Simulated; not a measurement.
# Cl12K4Mn2, revPBE: a self-consistent calculation at fixed positions

Program: an electronic-structure code (development build), plane waves with its own PAW datasets. The cell is strained, with displaced atoms. It was generated, and needn't be a real material.

## Input

Lengths are in Å, energies in eV and positions fractional. Keys for the starting density, mixing and convergence are left out.

```yaml
crystal:
  lattice:
    - [-4.869315, -0.015902, 4.952185]
    - [4.967387, -0.092455, 5.050257]
    - [-0.076553, 9.678367, -0.108357]
  atoms:
    - { symbol: Cl, position: [0.271869, 0.73419, 0.492074] }
    - { symbol: Cl, position: [0.731752, 0.253551, 0.014605] }
    - { symbol: Cl, position: [0.041181, 0.987354, 0.222922] }
    - { symbol: Cl, position: [0.472012, 0.460845, 0.767689] }
    - { symbol: Cl, position: [0.251218, 0.749306, 0.024957] }
    - { symbol: Cl, position: [0.760446, 0.257952, 0.475969] }
    - { symbol: Cl, position: [0.017796, 0.00384, 0.753925] }
    - { symbol: Cl, position: [0.486242, 0.534439, 0.260575] }
    - { symbol: Cl, position: [0.232309, 0.226883, 0.981643] }
    - { symbol: Cl, position: [0.739193, 0.719283, 0.485564] }
    - { symbol: Cl, position: [0.225455, 0.272041, 0.494471] }
    - { symbol: Cl, position: [0.751896, 0.787491, 0.027737] }
    - { symbol: K, position: [0.991098, 0.527385, 0.246461] }
    - { symbol: K, position: [0.523654, 0.014487, 0.745776] }
    - { symbol: K, position: [0.007389, 0.524087, 0.772809] }
    - { symbol: K, position: [0.442408, 0.001608, 0.266823] }
    - { symbol: Mn, position: [0.997547, 0.999725, 0.987369] }
    - { symbol: Mn, position: [0.482415, 0.490711, 0.503907] }
kpoints:
  mp_grid: { grid: [3, 3, 2], shift: [0.5, 0.5, 0.0] }
magnetization:
  spin_polarized: false
scf:
  occupations: { method: fermi_dirac, width: 0.1091 }
  lower_state_search: "off"
hamiltonian:
  pseudopotentials: { kind: paw }
  xc: revpbe
basis:
  ecutwfc: 420
```

## Result

- Free energy: -26974.0226 eV per cell, -1498.5568 eV per atom (its zero depends on the PAW datasets)
- Energy extrapolated to zero smearing: -26973.5807 eV per cell
- Valence electrons: 150
- k-points at the start of the run: 10
- Spin: not polarised

Electrons near each atom are the smooth valence density's integral over a sphere (radii in Å: Cl 1.28, K 1.40, Mn 1.40). The spheres may overlap, only waves up to 11 Å⁻¹ are summed, and the values aren't ionic charges.

| Atom | Electrons |
|---|---|
| Cl 1 | 6.22 |
| Cl 2 | 6.13 |
| Cl 3 | 6.23 |
| Cl 4 | 6.14 |
| Cl 5 | 6.16 |
| Cl 6 | 6.14 |
| Cl 7 | 6.20 |
| Cl 8 | 6.17 |
| Cl 9 | 6.19 |
| Cl 10 | 6.18 |
| Cl 11 | 6.17 |
| Cl 12 | 6.19 |
| K 13 | 7.81 |
| K 14 | 7.79 |
| K 15 | 7.79 |
| K 16 | 7.84 |
| Mn 17 | 14.42 |
| Mn 18 | 14.25 |

Long-wave Fourier components of the smooth valence density, as the integral over the cell of the density times exp(-iG·r), in electrons:

| h k l | d, Å | Re | Im |
|---|---|---|---|
| 0 0 1 | 9.676 | 1.68 | -2.72 |
| 0 1 0 | 7.081 | -0.34 | 0.88 |
| 1 0 0 | 6.944 | 0.56 | -6.54 |
| 0 1 -1 | 5.788 | 24.1 | -0.29 |
| 1 0 -1 | 5.653 | 30.0 | 0.78 |
| 0 1 1 | 5.643 | 35.5 | 1.63 |
| 1 0 1 | 5.630 | 28.0 | 2.03 |
| 1 1 0 | 5.000 | 20.1 | 1.72 |
| 1 -1 0 | 4.917 | 19.4 | -2.01 |
| 0 0 2 | 4.838 | 19.0 | 4.71 |
| 1 1 -1 | 4.482 | 8.62 | 1.72 |
| 1 -1 1 | 4.411 | -1.90 | 0.07 |
| 1 1 1 | 4.403 | -5.80 | 0.72 |
| 1 -1 -1 | 4.357 | 3.50 | -5.32 |

This state isn't known to be the ground state. Spin polarisation was switched off, and a magnetic state may lie much lower.
